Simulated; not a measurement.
# Y2O4Cu2, a composed functional: a self-consistent calculation at fixed positions

Program: an electronic-structure code (development build), plane waves with its own PAW datasets. The cell matches entry 1531596 of the Crystallography Open Database, at 1.007 times its volume per atom.

## Input

Lengths are in Å, energies in eV and positions fractional. Keys for the starting density, mixing and convergence are left out.

```yaml
crystal:
  lattice:
    - [1.773278, 3.071404, 0.0]
    - [-1.773278, 3.071404, 0.0]
    - [0.0, 0.0, 11.428318]
  atoms:
    - { symbol: "Y", position: [0.0, 0.0, 0.0] }
    - { symbol: "Y", position: [0.0, 0.0, 0.5] }
    - { symbol: O, position: [0.3333, 0.3334, 0.0905] }
    - { symbol: O, position: [0.6666, 0.6667, 0.5905] }
    - { symbol: O, position: [0.3333, 0.3334, 0.4095] }
    - { symbol: O, position: [0.6667, 0.6667, 0.9095] }
    - { symbol: Cu, position: [0.3333, 0.3334, 0.25] }
    - { symbol: Cu, position: [0.6666, 0.6667, 0.75] }
kpoints:
  mp_grid: { grid: [4, 4, 1], shift: [0, 0, 0] }
magnetization:
  spin_polarized: false
scf:
  occupations: { method: fermi_dirac }
hamiltonian:
  pseudopotentials: { kind: paw }
  xc:
    exchange: hjs_pbesol
    correlation: pbesol
    exx: { coeff: 0.281, omega: 0.241 }
basis:
  ecutwfc: 420
```

## Result

The hybrid ran on the mesh above. Its free energy and density were then corrected to a 6×6×2 mesh, by adding the change that a PBEsol run showed between the two meshes.

- Free energy: -23089.4001 eV per cell, -2886.1750 eV per atom (its zero depends on the PAW datasets)
- Valence electrons: 84
- k-points at the start of the run: 10
- Spin: not polarised

Electrons near each atom are the smooth valence density's integral over a sphere (radii in Å: Y 1.40, O 0.95, Cu 1.40). The spheres may overlap, only waves up to 11 Å⁻¹ are summed, and the values aren't ionic charges.

| Atom | Electrons |
|---|---|
| Y 1 | 8.96 |
| Y 2 | 8.96 |
| O 3 | 5.77 |
| O 4 | 5.77 |
| O 5 | 5.77 |
| O 6 | 5.77 |
| Cu 7 | 19.08 |
| Cu 8 | 19.08 |

Long-wave Fourier components of the smooth valence density, as its integral over the cell times exp(-iG·r), in electrons:

| h k l | d, Å | Re | Im |
|---|---|---|---|
| 0 0 2 | 5.714 | -8.38 | 0.00 |
| 0 1 0 | 3.071 | -13.3 | 0.01 |
| 1 0 0 | 3.071 | -13.3 | -0.01 |
| 1 1 0 | 3.071 | -13.3 | 0.00 |
| 0 1 1 | 2.966 | -33.5 | 0.01 |
| 0 1 -1 | 2.966 | 33.5 | -0.01 |
| 1 0 1 | 2.966 | -33.5 | -0.01 |
| 1 0 -1 | 2.966 | 33.5 | 0.01 |
| 1 1 1 | 2.966 | 33.5 | 0.00 |
| 1 1 -1 | 2.966 | -33.5 | 0.00 |
| 0 0 4 | 2.857 | 27.3 | 0.00 |
| 0 1 2 | 2.705 | 19.6 | 0.00 |
| 0 1 -2 | 2.705 | 19.6 | 0.00 |
| 1 0 2 | 2.705 | 19.6 | 0.01 |

This state isn't known to be the ground state.
